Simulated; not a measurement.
# HLa4, r2SCAN: a self-consistent calculation at fixed positions

Program: an electronic-structure code (development build), plane waves with its own PAW datasets. The system is an isolated atom, molecule or cluster in a periodic box.

## Input

Lengths are in Å, energies in eV and positions fractional. Keys for the starting density, mixing and convergence are left out.

```yaml
crystal:
  lattice:
    - [11.551586, 0.0, 0.0]
    - [0.0, 11.640916, 0.0]
    - [0.0, 0.0, 11.560646]
  atoms:
    - { symbol: H, position: [0.543436551, 0.457025867, 0.466802827] }
    - { symbol: La, position: [0.339544441, 0.409182375, 0.437685352] }
    - { symbol: La, position: [0.660455559, 0.336938844, 0.339278337] }
    - { symbol: La, position: [0.603085391, 0.432669624, 0.660721663] }
    - { symbol: La, position: [0.585162095, 0.663061156, 0.409977766] }
kpoints:
  mp_grid: { grid: [1, 1, 1], shift: [0.0, 0.0, 0.0] }
magnetization:
  spin_polarized: false
scf:
  occupations: { method: fermi_dirac }
  lower_state_search: "off"
hamiltonian:
  pseudopotentials: { kind: paw }
  xc: r2scan
total_charge: -1
basis:
  ecutwfc: 500
```

## Result

- Free energy: -25065.9373 eV per cell, -5013.1875 eV per atom (its zero depends on the PAW datasets)
- Energy extrapolated to zero smearing: -25065.6041 eV per cell
- Valence electrons: 46
- k-points at the start of the run: 1
- Spin: not polarised

Electrons near each atom are the smooth valence density's integral over a sphere (radii in Å: H 0.66, La 1.40). The spheres may overlap, only waves up to 11 Å⁻¹ are summed, and the values aren't ionic charges.

| Atom | Electrons |
|---|---|
| H 1 | 0.64 |
| La 2 | 8.09 |
| La 3 | 8.11 |
| La 4 | 8.11 |
| La 5 | 8.09 |

Long-wave Fourier components of the smooth valence density, as its integral over the cell times exp(-iG·r), in electrons:

| h k l | d, Å | Re | Im |
|---|---|---|---|
| 0 1 0 | 11.641 | -29.5 | -9.88 |
| 0 0 1 | 11.561 | -29.9 | -9.47 |
| 1 0 0 | 11.552 | -28.8 | 11.5 |
| 0 1 1 | 8.203 | 18.3 | 7.33 |
| 0 1 -1 | 8.203 | 20.7 | 1.72 |
| 1 1 0 | 8.200 | 19.6 | -1.89 |
| 1 -1 0 | 8.200 | 18.0 | -8.87 |
| 1 0 1 | 8.171 | 20.5 | 0.05 |
| 1 0 -1 | 8.171 | 17.5 | -8.65 |
| 1 1 1 | 6.688 | -9.98 | -0.29 |
| 1 1 -1 | 6.688 | -10.7 | 0.88 |
| 1 -1 1 | 6.688 | -11.6 | 1.57 |
| 1 -1 -1 | 6.688 | -17.5 | 2.73 |
| 0 2 0 | 5.821 | 2.39 | 13.4 |

This state isn't known to be the ground state.
